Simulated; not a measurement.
# Re2Cl6, HSE06: a self-consistent calculation at fixed positions

Program: an electronic-structure code (development build), plane waves with its own PAW datasets. The cell is a known structure type with other elements put in, at an estimated volume. It was generated, and needn't be a real material.

## Input

Lengths are in Å, energies in eV and positions fractional. Keys for the starting density, mixing and convergence are left out.

```yaml
crystal:
  lattice:
    - [5.649498, 0.0, 0.0]
    - [0.0, 5.649498, 0.0]
    - [0.0, 0.0, 5.649498]
  atoms:
    - { symbol: Re, position: [0.0, 0.0, 0.0] }
    - { symbol: Re, position: [0.5, 0.5, 0.5] }
    - { symbol: Cl, position: [0.25, 0.0, 0.5] }
    - { symbol: Cl, position: [0.5, 0.75, 0.0] }
    - { symbol: Cl, position: [0.75, 0.0, 0.5] }
    - { symbol: Cl, position: [0.5, 0.25, 0.0] }
    - { symbol: Cl, position: [0.0, 0.5, 0.75] }
    - { symbol: Cl, position: [0.0, 0.5, 0.25] }
kpoints:
  mp_grid: { grid: [2, 2, 2], shift: [0, 0, 0] }
magnetization:
  spin_polarized: false
scf:
  occupations: { method: fermi_dirac, width: 0.0725 }
hamiltonian:
  pseudopotentials: { kind: paw }
  xc: hse06
basis:
  ecutwfc: 420
```

## Result

The hybrid ran on the mesh above. Its free energy and density were then corrected to a 3×3×3 mesh, by adding the change that a PBE run showed between the two meshes.

- Free energy: -28204.0350 eV per cell, -3525.5044 eV per atom (its zero depends on the PAW datasets)
- Valence electrons: 72
- k-points at the start of the run: 4
- Spin: not polarised

Electrons near each atom are the smooth valence density's integral over a sphere (radii in Å: Re 1.40, Cl 1.28). The spheres may overlap, only waves up to 11 Å⁻¹ are summed, and the values aren't ionic charges.

| Atom | Electrons |
|---|---|
| Re 1 | 12.67 |
| Re 2 | 12.67 |
| Cl 3 | 6.08 |
| Cl 4 | 6.08 |
| Cl 5 | 6.08 |
| Cl 6 | 6.08 |
| Cl 7 | 6.08 |
| Cl 8 | 6.08 |

Long-wave Fourier components of the smooth valence density, as its integral over the cell times exp(-iG·r), in electrons:

| h k l | d, Å | Re | Im |
|---|---|---|---|
| 0 1 1 | 3.995 | 10.9 | 0.00 |
| 0 1 -1 | 3.995 | 10.9 | 0.00 |
| 1 0 1 | 3.995 | 10.9 | 0.00 |
| 1 0 -1 | 3.995 | 10.9 | 0.00 |
| 1 1 0 | 3.995 | 10.9 | 0.00 |
| 1 -1 0 | 3.995 | 10.9 | 0.00 |
| 0 0 2 | 2.825 | 21.2 | 0.00 |
| 0 2 0 | 2.825 | 21.2 | 0.00 |
| 2 0 0 | 2.825 | 21.2 | 0.00 |
| 0 1 2 | 2.526 | 10.3 | 0.00 |
| 0 1 -2 | 2.526 | 10.3 | 0.00 |
| 0 2 1 | 2.526 | -10.3 | 0.00 |
| 0 2 -1 | 2.526 | -10.3 | 0.00 |
| 1 0 2 | 2.526 | -10.3 | 0.00 |

This state isn't known to be the ground state.
